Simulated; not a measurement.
# Pd3S8C2, r2SCAN: a self-consistent calculation at fixed positions

Program: an electronic-structure code (development build), plane waves with its own PAW datasets. The cell is a known structure type with other elements put in, at an estimated volume. It was generated, and needn't be a real material.

## Input

Lengths are in Å, energies in eV and positions fractional. Keys for the starting density, mixing and convergence are left out.

```yaml
crystal:
  lattice:
    - [6.679833, 0.0, 0.0]
    - [-3.339917, 5.784906, 0.0]
    - [0.0, 0.0, 7.073627]
  atoms:
    - { symbol: Pd, position: [0.5, 0.0, 0.0] }
    - { symbol: Pd, position: [0.0, 0.5, 0.0] }
    - { symbol: Pd, position: [0.5, 0.5, 0.0] }
    - { symbol: S, position: [0.174, 0.826, 0.177] }
    - { symbol: S, position: [0.174, 0.348, 0.177] }
    - { symbol: S, position: [0.652, 0.826, 0.177] }
    - { symbol: S, position: [0.826, 0.174, 0.823] }
    - { symbol: S, position: [0.348, 0.174, 0.823] }
    - { symbol: S, position: [0.826, 0.652, 0.823] }
    - { symbol: C, position: [0.3333, 0.6667, 0.3] }
    - { symbol: C, position: [0.6667, 0.3333, 0.7] }
    - { symbol: S, position: [0.3333, 0.6667, 0.58] }
    - { symbol: S, position: [0.6667, 0.3333, 0.42] }
kpoints:
  mp_grid: { grid: [3, 3, 3], shift: [0.0, 0.0, 0.5] }
magnetization:
  spin_polarized: false
scf:
  occupations: { method: methfessel_paxton, width: 0.0828 }
  lower_state_search: "off"
hamiltonian:
  pseudopotentials: { kind: paw }
  xc: r2scan
basis:
  ecutwfc: 500
```

## Result

- Free energy: -28702.2319 eV per cell, -2207.8640 eV per atom (its zero depends on the PAW datasets)
- Energy extrapolated to zero smearing: -28702.2304 eV per cell
- Valence electrons: 110
- k-points at the start of the run: 10
- Spin: not polarised

Electrons near each atom are the smooth valence density's integral over a sphere (radii in Å: Pd 1.40, S 1.32, C 1.06). The spheres may overlap, only waves up to 11 Å⁻¹ are summed, and the values aren't ionic charges.

| Atom | Electrons |
|---|---|
| Pd 1 | 17.74 |
| Pd 2 | 17.74 |
| Pd 3 | 17.74 |
| S 4 | 5.46 |
| S 5 | 5.46 |
| S 6 | 5.46 |
| S 7 | 5.46 |
| S 8 | 5.46 |
| S 9 | 5.46 |
| C 10 | 3.54 |
| C 11 | 3.54 |
| S 12 | 5.04 |
| S 13 | 5.04 |

Long-wave Fourier components of the smooth valence density, as its integral over the cell times exp(-iG·r), in electrons:

| h k l | d, Å | Re | Im |
|---|---|---|---|
| 0 0 1 | 7.074 | 51.6 | 0.00 |
| 0 1 0 | 5.785 | -20.7 | 0.00 |
| 1 0 0 | 5.785 | -20.7 | 0.00 |
| 1 -1 0 | 5.785 | -20.7 | 0.00 |
| 0 1 1 | 4.478 | -0.58 | 0.00 |
| 0 1 -1 | 4.478 | -17.4 | 0.00 |
| 1 0 1 | 4.478 | -17.4 | 0.00 |
| 1 0 -1 | 4.478 | -0.58 | 0.00 |
| 1 -1 1 | 4.478 | -0.57 | 0.00 |
| 1 -1 -1 | 4.478 | -17.4 | 0.00 |
| 0 0 2 | 3.537 | 26.7 | 0.00 |
| 1 1 0 | 3.340 | -7.79 | 0.00 |
| 1 -2 0 | 3.340 | -7.80 | 0.00 |
| 2 -1 0 | 3.340 | -7.80 | 0.00 |

This state isn't known to be the ground state.
